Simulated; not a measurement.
# LiZn7F16, r2SCAN: a self-consistent calculation at fixed positions

Program: an electronic-structure code (development build), plane waves with its own PAW datasets. The cell is a crystal's, with a point defect. It was generated, and needn't be a real material.

## Input

Lengths are in Å, energies in eV and positions fractional. Keys for the starting density, mixing and convergence are left out.

```yaml
crystal:
  lattice:
    - [4.75545442, 4.75545442, 0.0]
    - [-4.75545442, 4.75545442, 0.0]
    - [0.0, 0.0, 6.27719983]
  atoms:
    - { symbol: Li, position: [0.0, 0.0, 0.0] }
    - { symbol: Zn, position: [0.0, 0.0, 0.5] }
    - { symbol: Zn, position: [0.5, 0.5, 0.0] }
    - { symbol: Zn, position: [0.5, 0.5, 0.5] }
    - { symbol: Zn, position: [0.5, 0.0, 0.25] }
    - { symbol: Zn, position: [0.5, 0.0, 0.75] }
    - { symbol: Zn, position: [0.0, 0.5, 0.25] }
    - { symbol: Zn, position: [0.0, 0.5, 0.75] }
    - { symbol: F, position: [0.301242572, 0.0, 0.0], spin: 0.1667 }
    - { symbol: F, position: [0.304, 0.0, 0.5] }
    - { symbol: F, position: [0.804, 0.5, 0.0] }
    - { symbol: F, position: [0.804, 0.5, 0.5] }
    - { symbol: F, position: [0.698757428, 0.0, 0.0], spin: 0.1667 }
    - { symbol: F, position: [0.696, 0.0, 0.5] }
    - { symbol: F, position: [0.196, 0.5, 0.0] }
    - { symbol: F, position: [0.196, 0.5, 0.5] }
    - { symbol: F, position: [0.5, 0.696, 0.25] }
    - { symbol: F, position: [0.5, 0.696, 0.75] }
    - { symbol: F, position: [0.0, 0.194226497, 0.247737879], spin: 0.1667 }
    - { symbol: F, position: [0.0, 0.194226497, 0.752262121], spin: 0.1667 }
    - { symbol: F, position: [0.5, 0.304, 0.25] }
    - { symbol: F, position: [0.5, 0.304, 0.75] }
    - { symbol: F, position: [0.0, 0.805773503, 0.247737879], spin: 0.1667 }
    - { symbol: F, position: [0.0, 0.805773503, 0.752262121], spin: 0.1667 }
kpoints:
  mp_grid: { grid: [3, 3, 3], shift: [0.0, 0.0, 0.0] }
magnetization:
  spin_polarized: true
scf:
  occupations: { method: fermi_dirac, width: 0.0126 }
hamiltonian:
  pseudopotentials: { kind: paw }
  xc: r2scan
basis:
  ecutwfc: 500
```

## Result

- Free energy: -36454.8415 eV per cell, -1518.9517 eV per atom (its zero depends on the PAW datasets)
- Energy extrapolated to zero smearing: -36454.8390 eV per cell
- Valence electrons: 199
- k-points at the start of the run: 8
- Spin: collinear
- Total spin moment of the cell: about 1.0 μB

Electrons near each atom are the smooth valence density's integral over a sphere (radii in Å: Li 1.40, Zn 1.40, F 0.96). The spheres may overlap, only waves up to 11 Å⁻¹ are summed, and the values aren't ionic charges. The spin moments are the program's own, from other spheres that don't overlap.

| Atom | Electrons | Spin moment, μB |
|---|---|---|
| Li 1 | 3.40 | 0.00 |
| Zn 2 | 11.39 | 0.09 |
| Zn 3 | 11.45 | 0.02 |
| Zn 4 | 11.47 | 0.01 |
| Zn 5 | 11.41 | 0.05 |
| Zn 6 | 11.41 | 0.05 |
| Zn 7 | 11.41 | 0.06 |
| Zn 8 | 11.41 | 0.06 |
| F 9 | 6.72 | 0.07 |
| F 10 | 6.75 | 0.04 |
| F 11 | 6.76 | 0.03 |
| F 12 | 6.76 | 0.02 |
| F 13 | 6.72 | 0.07 |
| F 14 | 6.75 | 0.04 |
| F 15 | 6.76 | 0.03 |
| F 16 | 6.76 | 0.02 |
| F 17 | 6.76 | 0.01 |
| F 18 | 6.76 | 0.01 |
| F 19 | 6.71 | 0.09 |
| F 20 | 6.71 | 0.09 |
| F 21 | 6.76 | 0.01 |
| F 22 | 6.76 | 0.01 |
| F 23 | 6.71 | 0.09 |
| F 24 | 6.71 | 0.09 |

Long-wave Fourier components of the smooth valence density, as its integral over the cell times exp(-iG·r), in electrons:

| h k l | d, Å | Re | Im |
|---|---|---|---|
| 0 1 0 | 6.725 | -7.89 | 0.00 |
| 1 0 0 | 6.725 | -8.00 | 0.00 |
| 0 0 1 | 6.277 | -7.66 | 0.00 |
| 1 1 0 | 4.755 | -7.16 | 0.00 |
| 1 -1 0 | 4.755 | -7.16 | 0.00 |
| 0 1 1 | 4.589 | -7.34 | 0.00 |
| 0 1 -1 | 4.589 | -7.34 | 0.00 |
| 1 0 1 | 4.589 | -7.03 | 0.00 |
| 1 0 -1 | 4.589 | -7.03 | 0.00 |
| 1 1 1 | 3.791 | -6.84 | 0.00 |
| 1 1 -1 | 3.791 | -6.84 | 0.00 |
| 1 -1 1 | 3.791 | -6.84 | 0.00 |
| 1 -1 -1 | 3.791 | -6.84 | 0.00 |
| 0 2 0 | 3.363 | 73.8 | 0.00 |

This state isn't known to be the ground state.
